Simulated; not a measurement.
# Ge2WOs2, PBE: a self-consistent calculation at fixed positions

Program: an electronic-structure code (development build), plane waves with its own PAW datasets. The cell is a known structure type with other elements put in, then strained and with its atoms displaced. It was generated, and needn't be a real material.

## Input

Lengths are in Å, energies in eV and positions fractional. Keys for the starting density, mixing and convergence are left out.

```yaml
crystal:
  lattice:
    - [-0.014307, 4.070066, -0.070541]
    - [4.227524, -0.014307, -0.080296]
    - [2.200287, 2.110177, -4.56636]
  atoms:
    - { symbol: Ge, position: [0.373553, 0.405667, 0.237706] }
    - { symbol: Ge, position: [0.552411, 0.647986, 0.778651] }
    - { symbol: W, position: [0.99448, 0.026672, 0.018341] }
    - { symbol: Os, position: [0.751329, 0.323265, 0.470101] }
    - { symbol: Os, position: [0.246526, 0.757246, 0.483723] }
kpoints:
  mp_grid: { grid: [5, 5, 4], shift: [0.5, 0.0, 0.0] }
magnetization:
  spin_polarized: false
scf:
  occupations: { method: fermi_dirac }
  lower_state_search: "off"
hamiltonian:
  pseudopotentials: { kind: paw }
  xc: pbe
basis:
  ecutwfc: 420
```

## Result

- Free energy: -41738.8810 eV per cell, -8347.7762 eV per atom (its zero depends on the PAW datasets)
- Energy extrapolated to zero smearing: -41738.7909 eV per cell
- Valence electrons: 74
- k-points at the start of the run: 51
- Spin: not polarised

Electrons near each atom are the smooth valence density's integral over a sphere (radii in Å: Ge 1.40, W 1.40, Os 1.40). The spheres may overlap, only waves up to 11 Å⁻¹ are summed, and the values aren't ionic charges.

| Atom | Electrons |
|---|---|
| Ge 1 | 14.36 |
| Ge 2 | 13.90 |
| W 3 | 12.06 |
| Os 4 | 15.21 |
| Os 5 | 15.21 |

Long-wave Fourier components of the smooth valence density, as its integral over the cell times exp(-iG·r), in electrons:

| h k l | d, Å | Re | Im |
|---|---|---|---|
| 0 0 1 | 4.486 | -11.2 | -4.92 |
| 0 1 1 | 3.883 | -4.08 | 0.73 |
| 0 1 0 | 3.765 | -11.1 | 2.28 |
| 1 0 1 | 3.756 | -3.97 | -3.13 |
| 1 0 0 | 3.656 | -8.50 | -3.88 |
| 1 -1 0 | 2.942 | 7.26 | 4.26 |
| 1 1 1 | 2.919 | 8.37 | 0.28 |
| 1 1 2 | 2.509 | 20.1 | -1.46 |
| 0 1 2 | 2.489 | 12.2 | -4.74 |
| 1 -1 -1 | 2.462 | 24.3 | 5.76 |
| 1 -1 1 | 2.458 | 17.2 | 5.50 |
| 1 0 2 | 2.452 | 16.0 | 0.08 |
| 0 1 -1 | 2.396 | 18.3 | -2.75 |
| 1 1 0 | 2.389 | 22.3 | -3.71 |

This state isn't known to be the ground state.
